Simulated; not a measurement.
# Ca2SrSb2, PBE0 with spin-orbit coupling: a self-consistent calculation at fixed positions

Program: an electronic-structure code (development build), plane waves with its own PAW datasets. The cell is a known structure type with other elements put in, at an estimated volume. It was generated, and needn't be a real material.

## Input

Lengths are in Å, energies in eV and positions fractional. Keys for the starting density, mixing and convergence are left out.

```yaml
crystal:
  lattice:
    - [2.408088, 4.170925, 0.0]
    - [-2.408088, 4.170925, 0.0]
    - [0.0, 0.0, 8.258135]
  atoms:
    - { symbol: Ca, position: [0.3333, 0.3334, 0.6311] }
    - { symbol: Ca, position: [0.6667, 0.6666, 0.3689] }
    - { symbol: Sr, position: [0.0, 0.0, 0.0] }
    - { symbol: Sb, position: [0.3333, 0.3334, 0.2688] }
    - { symbol: Sb, position: [0.6667, 0.6666, 0.7312] }
kpoints:
  mp_grid: { grid: [3, 3, 1], shift: [0, 0, 0] }
magnetization:
  noncollinear: true
  spin_orbit: true
scf:
  occupations: { method: fermi_dirac }
hamiltonian:
  pseudopotentials: { kind: paw_fr }
  xc: pbe0
basis:
  ecutwfc: 420
```

## Result

The hybrid ran on the mesh above. Its free energy and density were then corrected to a 4×4×2 mesh, by adding the change that a PBE run showed between the two meshes.

- Free energy: -20158.0897 eV per cell, -4031.6179 eV per atom (its zero depends on the PAW datasets)
- Valence electrons: 60
- k-points at the start of the run: 4
- Spin: spinor wavefunctions, with every site's spin moment under 0.01 μB

Electrons near each atom are the smooth valence density's integral over a sphere (radii in Å: Ca 1.40, Sr 1.40, Sb 1.40). The spheres may overlap, only waves up to 11 Å⁻¹ are summed, and the values aren't ionic charges.

| Atom | Electrons |
|---|---|
| Ca 1 | 8.54 |
| Ca 2 | 8.54 |
| Sr 3 | 7.94 |
| Sb 4 | 13.38 |
| Sb 5 | 13.38 |

Long-wave Fourier components of the smooth valence density, as its integral over the cell times exp(-iG·r), in electrons:

| h k l | d, Å | Re | Im |
|---|---|---|---|
| 0 0 1 | 8.258 | -6.82 | 0.00 |
| 0 1 0 | 4.171 | -12.0 | 0.00 |
| 1 0 0 | 4.171 | -12.0 | 0.00 |
| 1 1 0 | 4.171 | -12.0 | 0.00 |
| 0 0 2 | 4.129 | -16.8 | 0.00 |
| 0 1 1 | 3.723 | 1.56 | 0.00 |
| 0 1 -1 | 3.723 | 21.3 | 0.00 |
| 1 0 1 | 3.723 | 1.55 | 0.00 |
| 1 0 -1 | 3.723 | 21.3 | 0.00 |
| 1 1 1 | 3.723 | 21.3 | 0.00 |
| 1 1 -1 | 3.723 | 1.55 | 0.00 |
| 0 1 2 | 2.934 | 7.41 | 0.00 |
| 0 1 -2 | 2.934 | 19.3 | 0.00 |
| 1 0 2 | 2.934 | 7.40 | 0.00 |

This state isn't known to be the ground state.
